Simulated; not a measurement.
# Lu2Cl2O4H4, PBE: a self-consistent calculation at fixed positions

Program: an electronic-structure code (development build), plane waves with its own PAW datasets. The cell matches entry 4315699 of the Crystallography Open Database, at 1.034 times its volume per atom.

## Input

Lengths are in Å, energies in eV and positions fractional. Keys for the starting density, mixing and convergence are left out.

```yaml
crystal:
  lattice:
    - [6.254195, 0.0, 0.0]
    - [0.0, 3.553237, 0.0]
    - [-1.705519, 0.0, 6.402613]
  atoms:
    - { symbol: Lu, position: [0.27931, 0.25, 0.10637] }
    - { symbol: Lu, position: [0.72069, 0.75, 0.89363] }
    - { symbol: Cl, position: [0.2271, 0.75, 0.4222] }
    - { symbol: Cl, position: [0.7729, 0.25, 0.5778] }
    - { symbol: O, position: [0.1052, 0.75, 0.906] }
    - { symbol: O, position: [0.8948, 0.25, 0.094] }
    - { symbol: H, position: [0.131, 0.75, 0.7645] }
    - { symbol: H, position: [0.869, 0.25, 0.2355] }
    - { symbol: O, position: [0.5412, 0.75, 0.1582] }
    - { symbol: O, position: [0.4588, 0.25, 0.8418] }
    - { symbol: H, position: [0.6442, 0.75, 0.2996] }
    - { symbol: H, position: [0.3558, 0.25, 0.7004] }
kpoints:
  mp_grid: { grid: [3, 5, 3], shift: [0.0, 0.5, 0.5] }
magnetization:
  spin_polarized: false
scf:
  occupations: { method: fermi_dirac }
  lower_state_search: "off"
hamiltonian:
  pseudopotentials: { kind: paw }
  xc: pbe
basis:
  ecutwfc: 420
```

## Result

- Free energy: -33971.6008 eV per cell, -2830.9667 eV per atom (its zero depends on the PAW datasets)
- Energy extrapolated to zero smearing: -33971.6008 eV per cell
- Valence electrons: 92
- k-points at the start of the run: 15
- Spin: not polarised

Electrons near each atom are the smooth valence density's integral over a sphere (radii in Å: Lu 1.40, Cl 1.28, O 0.95, H 0.66). The spheres may overlap, only waves up to 11 Å⁻¹ are summed, and the values aren't ionic charges.

| Atom | Electrons |
|---|---|
| Lu 1 | 22.85 |
| Lu 2 | 22.85 |
| Cl 3 | 6.25 |
| Cl 4 | 6.25 |
| O 5 | 5.87 |
| O 6 | 5.87 |
| H 7 | 0.99 |
| H 8 | 0.99 |
| O 9 | 5.87 |
| O 10 | 5.87 |
| H 11 | 0.99 |
| H 12 | 0.99 |

Long-wave Fourier components of the smooth valence density, as its integral over the cell times exp(-iG·r), in electrons:

| h k l | d, Å | Re | Im |
|---|---|---|---|
| 0 0 1 | 6.403 | 39.8 | 0.00 |
| 1 0 0 | 6.043 | -8.31 | 0.00 |
| 1 0 -1 | 5.098 | 17.1 | 0.00 |
| 1 0 1 | 3.920 | -25.8 | 0.00 |
| 0 0 2 | 3.201 | 10.5 | 0.00 |
| 1 0 -2 | 3.189 | 25.7 | 0.00 |
| 0 1 1 | 3.107 | -15.6 | 0.00 |
| 0 1 -1 | 3.107 | 15.6 | 0.00 |
| 1 1 0 | 3.063 | -23.7 | 0.00 |
| 1 -1 0 | 3.063 | 23.7 | 0.00 |
| 2 0 -1 | 3.053 | -21.0 | 0.00 |
| 2 0 0 | 3.022 | -29.1 | 0.00 |
| 1 1 -1 | 2.915 | -20.3 | 0.00 |
| 1 -1 -1 | 2.915 | 20.3 | 0.00 |

This state isn't known to be the ground state.
